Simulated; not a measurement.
# B4Np2, PBE: a self-consistent calculation at fixed positions

Program: an electronic-structure code (development build), plane waves with its own PAW datasets. The cell matches entry 4027827 of the Crystallography Open Database, at 1.035 times its volume per atom.

## Input

Lengths are in Å, energies in eV and positions fractional. Keys for the starting density, mixing and convergence are left out.

```yaml
crystal:
  lattice:
    - [1.6006504, 2.77240741, 0.0]
    - [4.8019512, -2.77240741, 0.0]
    - [0.0, 0.0, 4.02059105]
  atoms:
    - { symbol: B, position: [0.0, 0.3333, 0.5], spin: 0.0 }
    - { symbol: B, position: [0.5, 0.8333, 0.5], spin: 0.0 }
    - { symbol: B, position: [0.49995, 0.16665, 0.5], spin: 0.0 }
    - { symbol: B, position: [0.99995, 0.66665, 0.5], spin: 0.0 }
    - { symbol: Np, position: [0.0, 0.0, 0.0], spin: 3.0 }
    - { symbol: Np, position: [0.5, 0.5, 0.0], spin: -3.0 }
kpoints:
  mp_grid: { grid: [6, 3, 5], shift: [0.5, 0.5, 0.5] }
magnetization:
  spin_polarized: true
scf:
  occupations: { method: gaussian, width: 0.0591 }
  lower_state_search: "off"
hamiltonian:
  pseudopotentials: { kind: paw }
  xc: pbe
basis:
  ecutwfc: 420
```

## Result

- Free energy: -29755.3763 eV per cell, -4959.2294 eV per atom (its zero depends on the PAW datasets)
- Energy extrapolated to zero smearing: -29755.3718 eV per cell
- Valence electrons: 42
- k-points at the start of the run: 27
- Spin: collinear
- Total spin moment of the cell: about 0.0 μB

Electrons near each atom are the smooth valence density's integral over a sphere (radii in Å: B 1.15, Np 1.40). The spheres may overlap, only waves up to 11 Å⁻¹ are summed, and the values aren't ionic charges. The spin moments are the program's own, from other spheres that don't overlap.

| Atom | Electrons | Spin moment, μB |
|---|---|---|
| B 1 | 3.09 | 0.02 |
| B 2 | 3.09 | -0.02 |
| B 3 | 3.09 | -0.02 |
| B 4 | 3.09 | 0.02 |
| Np 5 | 12.31 | 2.52 |
| Np 6 | 12.31 | -2.52 |

Long-wave Fourier components of the smooth valence density, as the integral over the cell of the density times exp(-iG·r), in electrons:

| h k l | d, Å | Re | Im |
|---|---|---|---|
| 0 0 1 | 4.021 | 10.5 | 0.00 |
| 1 1 0 | 2.772 | 8.87 | 0.00 |
| 0 2 0 | 2.772 | 8.85 | 0.00 |
| 1 -1 0 | 2.772 | 8.87 | 0.00 |
| 0 2 1 | 2.282 | 9.33 | 0.00 |
| 0 2 -1 | 2.282 | 9.33 | 0.00 |
| 1 1 1 | 2.282 | 9.35 | 0.00 |
| 1 1 -1 | 2.282 | 9.35 | 0.00 |
| 1 -1 1 | 2.282 | 9.35 | 0.00 |
| 1 -1 -1 | 2.282 | 9.35 | 0.00 |
| 0 0 2 | 2.010 | 7.68 | 0.00 |
| 0 2 2 | 1.627 | 2.35 | 0.00 |
| 0 2 -2 | 1.627 | 2.35 | 0.00 |
| 1 1 2 | 1.627 | 2.36 | 0.00 |

This state isn't known to be the ground state. An open f shell has many self-consistent states, and a run often ends in a higher one.
